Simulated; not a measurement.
# Tl2CrSnIr4, PBE with spin-orbit coupling: a self-consistent calculation at fixed positions

Program: an electronic-structure code (development build), plane waves with its own PAW datasets. The cell is a known structure type with other elements put in, at an estimated volume. It was generated, and needn't be a real material.

## Input

Lengths are in Å, energies in eV and positions fractional. Keys for the starting density, mixing and convergence are left out.

```yaml
crystal:
  lattice:
    - [-3.73878923, 3.73878923, 3.14480754]
    - [3.73878923, -3.73878923, 3.14480754]
    - [3.73878923, 3.73878923, -3.14480754]
  atoms:
    - { symbol: Tl, position: [0.5, 0.0, 0.5] }
    - { symbol: Tl, position: [0.0, 0.5, 0.5] }
    - { symbol: Cr, position: [0.5, 0.5, 0.0], spin: 3, spin_axis: [-0.60774, 0.60774, 0.51119] }
    - { symbol: Sn, position: [0.0, 0.0, 0.0] }
    - { symbol: Ir, position: [0.4262, 0.4262, 0.3588], spin: 1, spin_axis: [-0.60774, 0.60774, 0.51119] }
    - { symbol: Ir, position: [0.5738, 0.9326, 0.0], spin: 1, spin_axis: [-0.60774, 0.60774, 0.51119] }
    - { symbol: Ir, position: [0.0674, 0.0674, 0.6412], spin: 1, spin_axis: [-0.60774, 0.60774, 0.51119] }
    - { symbol: Ir, position: [0.9326, 0.5738, 0.0], spin: 1, spin_axis: [-0.60774, 0.60774, 0.51119] }
kpoints:
  mp_grid: { grid: [4, 4, 4], shift: [0.5, 0.5, 0.5] }
magnetization:
  noncollinear: true
  spin_orbit: true
scf:
  occupations: { method: fermi_dirac }
hamiltonian:
  pseudopotentials: { kind: paw_fr }
  xc: pbe
basis:
  ecutwfc: 420
```

## Result

- Free energy: -80225.5439 eV per cell, -10028.1930 eV per atom (its zero depends on the PAW datasets)
- Energy extrapolated to zero smearing: -80225.4347 eV per cell
- Valence electrons: 122
- k-points at the start of the run: 32
- Spin: spinor wavefunctions
- Total spin moment of the cell: about (0.1, -0.1, 0.1) μB

Electrons near each atom are the smooth valence density's integral over a sphere (radii in Å: Tl 1.40, Cr 1.40, Sn 1.40, Ir 1.40). The spheres may overlap, only waves up to 11 Å⁻¹ are summed, and the values aren't ionic charges. The spin moments are the program's own, under a smooth weight round each atom that overlaps its neighbours', so an atom can show some of a neighbour's spin and they needn't add up to the total.

| Atom | Electrons | Spin moment (x, y, z), μB |
|---|---|---|
| Tl 1 | 11.22 | 0.00, 0.00, 0.00 |
| Tl 2 | 11.22 | 0.00, 0.00, 0.00 |
| Cr 3 | 13.39 | 0.10, -0.10, 0.22 |
| Sn 4 | 12.82 | 0.00, 0.00, 0.00 |
| Ir 5 | 15.78 | -0.01, 0.01, -0.02 |
| Ir 6 | 15.78 | -0.01, 0.01, -0.02 |
| Ir 7 | 15.78 | -0.01, 0.01, -0.02 |
| Ir 8 | 15.78 | -0.01, 0.01, -0.02 |

Long-wave Fourier components of the smooth valence density, as its integral over the cell times exp(-iG·r), in electrons:

| h k l | d, Å | Re | Im |
|---|---|---|---|
| 0 0 1 | 5.287 | 13.3 | 0.00 |
| 1 -1 0 | 5.287 | 13.3 | 0.00 |
| 1 0 0 | 4.813 | -0.23 | 0.00 |
| 0 1 0 | 4.813 | -0.23 | 0.00 |
| 0 1 -1 | 4.813 | -0.23 | 0.00 |
| 1 0 -1 | 4.813 | -0.23 | 0.00 |
| 1 -1 1 | 3.739 | 7.20 | 0.00 |
| 1 -1 -1 | 3.739 | 7.20 | 0.00 |
| 1 1 -1 | 3.145 | -9.04 | 0.00 |
| 0 1 1 | 2.953 | -1.35 | 27.5 |
| 0 1 -2 | 2.953 | -1.35 | 27.5 |
| 1 0 1 | 2.953 | -1.35 | 27.5 |
| 1 0 -2 | 2.953 | -1.35 | 27.5 |
| 2 -1 0 | 2.953 | -1.35 | -27.5 |

This state isn't known to be the ground state.
